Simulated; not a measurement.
# Se4Si2Al4Zn2Te8, BLYP: a self-consistent calculation at fixed positions

Program: an electronic-structure code (development build), plane waves with its own PAW datasets. The cell is a stack of two films. It was generated, and needn't be a real material.

## Input

Lengths are in Å, energies in eV and positions fractional. Keys for the starting density, mixing and convergence are left out.

```yaml
crystal:
  lattice:
    - [6.371856, -0.030695, 0.171206]
    - [3.021188, -6.003371, -0.009382]
    - [0.469316, 0.252156, 16.81712]
  atoms:
    - { symbol: Se, position: [0.849963, 0.123218, 0.057238] }
    - { symbol: Se, position: [0.153629, 0.748456, 0.215715] }
    - { symbol: Se, position: [0.911019, 0.586008, 0.08474] }
    - { symbol: Se, position: [0.110771, 0.258901, 0.190258] }
    - { symbol: Si, position: [0.375249, 0.239693, 0.065439] }
    - { symbol: Si, position: [0.635493, 0.609254, 0.209415] }
    - { symbol: Al, position: [0.504452, 0.442342, 0.559815] }
    - { symbol: Al, position: [0.301703, 0.849141, 0.898698] }
    - { symbol: Zn, position: [0.105762, 0.237108, 0.388744] }
    - { symbol: Zn, position: [0.911464, 0.637681, 0.726207] }
    - { symbol: Al, position: [0.804356, 0.844595, 0.470531] }
    - { symbol: Al, position: [0.615221, 0.213161, 0.815672] }
    - { symbol: Te, position: [0.401962, 0.141467, 0.516549] }
    - { symbol: Te, position: [0.214124, 0.525252, 0.8536] }
    - { symbol: Te, position: [0.690093, 0.552171, 0.43086] }
    - { symbol: Te, position: [0.515878, 0.939448, 0.767494] }
    - { symbol: Te, position: [0.007743, 0.949509, 0.351322] }
    - { symbol: Te, position: [0.807895, 0.323137, 0.688789] }
    - { symbol: Te, position: [0.106744, 0.735736, 0.592921] }
    - { symbol: Te, position: [0.902334, 0.143401, 0.935344] }
kpoints:
  mp_grid: { grid: [3, 3, 1], shift: [0.0, 0.5, 0.5] }
magnetization:
  spin_polarized: false
scf:
  occupations: { method: gaussian, width: 0.072 }
  lower_state_search: "off"
hamiltonian:
  pseudopotentials: { kind: paw }
  xc: blyp
basis:
  ecutwfc: 420
```

## Result

- Free energy: -87992.3117 eV per cell, -4399.6156 eV per atom (its zero depends on the PAW datasets)
- Energy extrapolated to zero smearing: -87992.3004 eV per cell
- Valence electrons: 236
- k-points at the start of the run: 5
- Spin: not polarised

Electrons near each atom are the smooth valence density's integral over a sphere (radii in Å: Se 1.40, Si 1.40, Al 1.40, Zn 1.40, Te 1.40). The spheres may overlap, only waves up to 11 Å⁻¹ are summed, and the values aren't ionic charges.

| Atom | Electrons |
|---|---|
| Se 1 | 15.42 |
| Se 2 | 14.84 |
| Se 3 | 14.82 |
| Se 4 | 14.84 |
| Si 5 | 2.75 |
| Si 6 | 2.71 |
| Al 7 | 2.19 |
| Al 8 | 2.07 |
| Zn 9 | 11.24 |
| Zn 10 | 11.30 |
| Al 11 | 2.22 |
| Al 12 | 2.34 |
| Te 13 | 14.27 |
| Te 14 | 14.25 |
| Te 15 | 14.29 |
| Te 16 | 14.35 |
| Te 17 | 14.29 |
| Te 18 | 14.22 |
| Te 19 | 14.28 |
| Te 20 | 14.68 |

Long-wave Fourier components of the smooth valence density, as its integral over the cell times exp(-iG·r), in electrons:

| h k l | d, Å | Re | Im |
|---|---|---|---|
| 0 0 1 | 16.793 | -3.28 | -0.14 |
| 0 0 2 | 8.396 | -5.96 | -6.25 |
| 0 1 0 | 5.987 | -1.22 | -9.54 |
| 0 1 -1 | 5.694 | 4.45 | -4.36 |
| 1 0 0 | 5.670 | 63.2 | 2.84 |
| 0 0 3 | 5.598 | -11.7 | -27.2 |
| 0 1 1 | 5.586 | -4.51 | -17.9 |
| 1 1 0 | 5.570 | 2.53 | -3.37 |
| 1 0 1 | 5.476 | 5.53 | -19.2 |
| 1 1 1 | 5.340 | -8.31 | -1.64 |
| 1 0 -1 | 5.273 | 36.4 | 39.0 |
| 1 1 -1 | 5.235 | 26.6 | 20.8 |
| 0 1 -2 | 4.946 | 2.03 | -35.2 |
| 1 0 2 | 4.841 | 0.64 | 2.88 |

This state isn't known to be the ground state.
